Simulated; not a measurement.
# Li2GeTeO6, PBE: a self-consistent calculation at fixed positions

Program: an electronic-structure code (development build), plane waves with its own PAW datasets. The cell is strained, with displaced atoms. It was generated, and needn't be a real material.

## Input

Lengths are in Å, energies in eV and positions fractional. Keys for the starting density, mixing and convergence are left out.

```yaml
crystal:
  lattice:
    - [2.472631, 4.327322, 0.005835]
    - [-2.447018, 4.312535, -0.010473]
    - [0.00706, -2.882514, 4.778667]
  atoms:
    - { symbol: Li, position: [0.299796, 0.309061, 0.90281] }
    - { symbol: Li, position: [0.038782, 0.023572, 0.09507] }
    - { symbol: Ge, position: [0.500222, 0.517552, 0.528768] }
    - { symbol: Te, position: [0.823413, 0.829193, 0.490919] }
    - { symbol: O, position: [0.872199, 0.63221, 0.732528] }
    - { symbol: O, position: [0.233066, 0.881224, 0.729558] }
    - { symbol: O, position: [0.627264, 0.238314, 0.729776] }
    - { symbol: O, position: [0.103255, 0.466391, 0.275394] }
    - { symbol: O, position: [0.728144, 0.103816, 0.28078] }
    - { symbol: O, position: [0.450768, 0.723303, 0.278376] }
kpoints:
  mp_grid: { grid: [5, 5, 4], shift: [0.0, 0.5, 0.5] }
magnetization:
  spin_polarized: false
scf:
  occupations: { method: fermi_dirac }
  lower_state_search: "off"
hamiltonian:
  pseudopotentials: { kind: paw }
  xc: pbe
total_charge: -2
basis:
  ecutwfc: 420
```

## Result

- Free energy: -15065.1227 eV per cell, -1506.5123 eV per atom (its zero depends on the PAW datasets)
- Energy extrapolated to zero smearing: -15065.1089 eV per cell
- Valence electrons: 74
- k-points at the start of the run: 50
- Spin: not polarised

Electrons near each atom are the smooth valence density's integral over a sphere (radii in Å: Li 1.40, Ge 1.40, Te 1.40, O 0.95). The spheres may overlap, only waves up to 11 Å⁻¹ are summed, and the values aren't ionic charges.

| Atom | Electrons |
|---|---|
| Li 1 | 3.29 |
| Li 2 | 3.39 |
| Ge 3 | 14.77 |
| Te 4 | 16.00 |
| O 5 | 5.93 |
| O 6 | 5.92 |
| O 7 | 5.94 |
| O 8 | 5.91 |
| O 9 | 5.87 |
| O 10 | 5.91 |

Long-wave Fourier components of the smooth valence density, as its integral over the cell times exp(-iG·r), in electrons:

| h k l | d, Å | Re | Im |
|---|---|---|---|
| 0 0 1 | 4.777 | -24.8 | 1.43 |
| 1 1 -1 | 4.137 | -5.44 | -10.4 |
| 1 0 0 | 4.112 | -5.43 | 10.5 |
| 0 1 0 | 4.080 | -5.21 | 12.0 |
| 1 1 0 | 3.698 | 6.90 | 10.8 |
| 0 1 -1 | 3.675 | 6.22 | -11.4 |
| 1 0 -1 | 3.670 | 7.42 | -10.3 |
| 1 1 -2 | 2.759 | 5.20 | 11.1 |
| 1 0 1 | 2.756 | 5.94 | -11.3 |
| 0 1 1 | 2.735 | 5.65 | -11.5 |
| 2 1 -1 | 2.492 | 8.50 | 1.41 |
| 1 2 -1 | 2.479 | 8.38 | 0.95 |
| 1 -1 0 | 2.460 | 8.51 | 1.16 |
| 0 0 2 | 2.389 | -5.24 | -0.85 |

This state isn't known to be the ground state.
